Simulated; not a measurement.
# Nb2Pd4, PBE +U with spin-orbit coupling: a self-consistent calculation at fixed positions

Program: an electronic-structure code (development build), plane waves with its own PAW datasets. The cell is a known structure type with other elements put in, then strained and with its atoms displaced. It was generated, and needn't be a real material.

## Input

Lengths are in Å, energies in eV and positions fractional. Keys for the starting density, mixing and convergence are left out.

```yaml
crystal:
  lattice:
    - [0.121685, 3.648866, 3.637462]
    - [3.641619, 0.096168, 3.662979]
    - [3.676791, 3.709555, 0.060996]
  atoms:
    - { symbol: Nb, position: [0.012373, 0.998114, 0.98474], spin: 1, spin_axis: [-0.77815, -0.28956, -0.55734] }
    - { symbol: Nb, position: [0.252906, 0.258327, 0.261169], spin: 1, spin_axis: [-0.77815, -0.28956, -0.55734] }
    - { symbol: Pd, position: [0.63904, 0.627515, 0.60815], spin: 1, spin_axis: [-0.77815, -0.28956, -0.55734] }
    - { symbol: Pd, position: [0.140607, 0.618053, 0.607338], spin: 1, spin_axis: [-0.77815, -0.28956, -0.55734] }
    - { symbol: Pd, position: [0.627955, 0.625356, 0.128655], spin: 1, spin_axis: [-0.77815, -0.28956, -0.55734] }
    - { symbol: Pd, position: [0.634302, 0.129885, 0.600452], spin: 1, spin_axis: [-0.77815, -0.28956, -0.55734] }
kpoints:
  mp_grid: { grid: [5, 4, 4], shift: [0.0, 0.0, 0.0] }
magnetization:
  noncollinear: true
  spin_orbit: true
scf:
  occupations: { method: gaussian, width: 0.2256 }
hamiltonian:
  pseudopotentials: { kind: paw_fr }
  xc: pbe
  hubbard:
    projectors: all-electron-ortho-atomic
    sites: [{ species: Nb, l: d, u_eff: 0.74 }]
basis:
  ecutwfc: 420
```

## Result

- Free energy: -37004.2794 eV per cell, -6167.3799 eV per atom (its zero depends on the PAW datasets)
- Energy extrapolated to zero smearing: -37004.1933 eV per cell
- Valence electrons: 98
- k-points at the start of the run: 80
- Spin: spinor wavefunctions
- Total spin moment of the cell: about (-1.1, -0.4, -1.2) μB

Electrons near each atom are the smooth valence density's integral over a sphere (radii in Å: Nb 1.40, Pd 1.40). The spheres may overlap, only waves up to 11 Å⁻¹ are summed, and the values aren't ionic charges. The spin moments are the program's own, under a smooth weight round each atom that overlaps its neighbours', so an atom can show some of a neighbour's spin and they needn't add up to the total.

| Atom | Electrons | Spin moment (x, y, z), μB |
|---|---|---|
| Nb 1 | 11.11 | -0.29, -0.10, -0.33 |
| Nb 2 | 11.14 | -0.28, -0.10, -0.32 |
| Pd 3 | 17.65 | -0.05, -0.02, -0.06 |
| Pd 4 | 17.73 | -0.04, -0.01, -0.05 |
| Pd 5 | 17.69 | -0.05, -0.02, -0.05 |
| Pd 6 | 17.71 | -0.05, -0.02, -0.05 |

Eigenvalues of the Hubbard occupation matrices (spin and orbital together):

- Nb 1 4d: 0.34 0.37 0.38 0.39 0.40 0.42 0.42 0.57 0.59 0.60
- Nb 2 4d: 0.36 0.37 0.38 0.38 0.40 0.42 0.42 0.58 0.59 0.60

Long-wave Fourier components of the smooth valence density, as its integral over the cell times exp(-iG·r), in electrons:

| h k l | d, Å | Re | Im |
|---|---|---|---|
| 1 1 1 | 4.283 | -9.03 | -11.7 |
| 0 0 1 | 4.188 | -15.5 | 7.79 |
| 0 1 0 | 4.134 | -12.1 | 10.6 |
| 1 0 0 | 4.095 | -10.5 | 11.0 |
| 1 0 1 | 3.628 | 1.90 | 0.93 |
| 1 1 0 | 3.619 | 0.24 | 0.05 |
| 0 1 1 | 3.595 | 1.93 | 1.98 |
| 1 1 2 | 2.611 | 10.8 | 3.04 |
| 1 2 1 | 2.581 | 11.0 | -0.51 |
| 2 1 1 | 2.574 | 11.0 | -0.42 |
| 0 1 -1 | 2.551 | 10.9 | -0.60 |
| 1 0 -1 | 2.521 | 10.4 | -2.62 |
| 1 -1 0 | 2.500 | 10.6 | 0.50 |
| 2 1 2 | 2.223 | 14.6 | -17.2 |

This state isn't known to be the ground state.
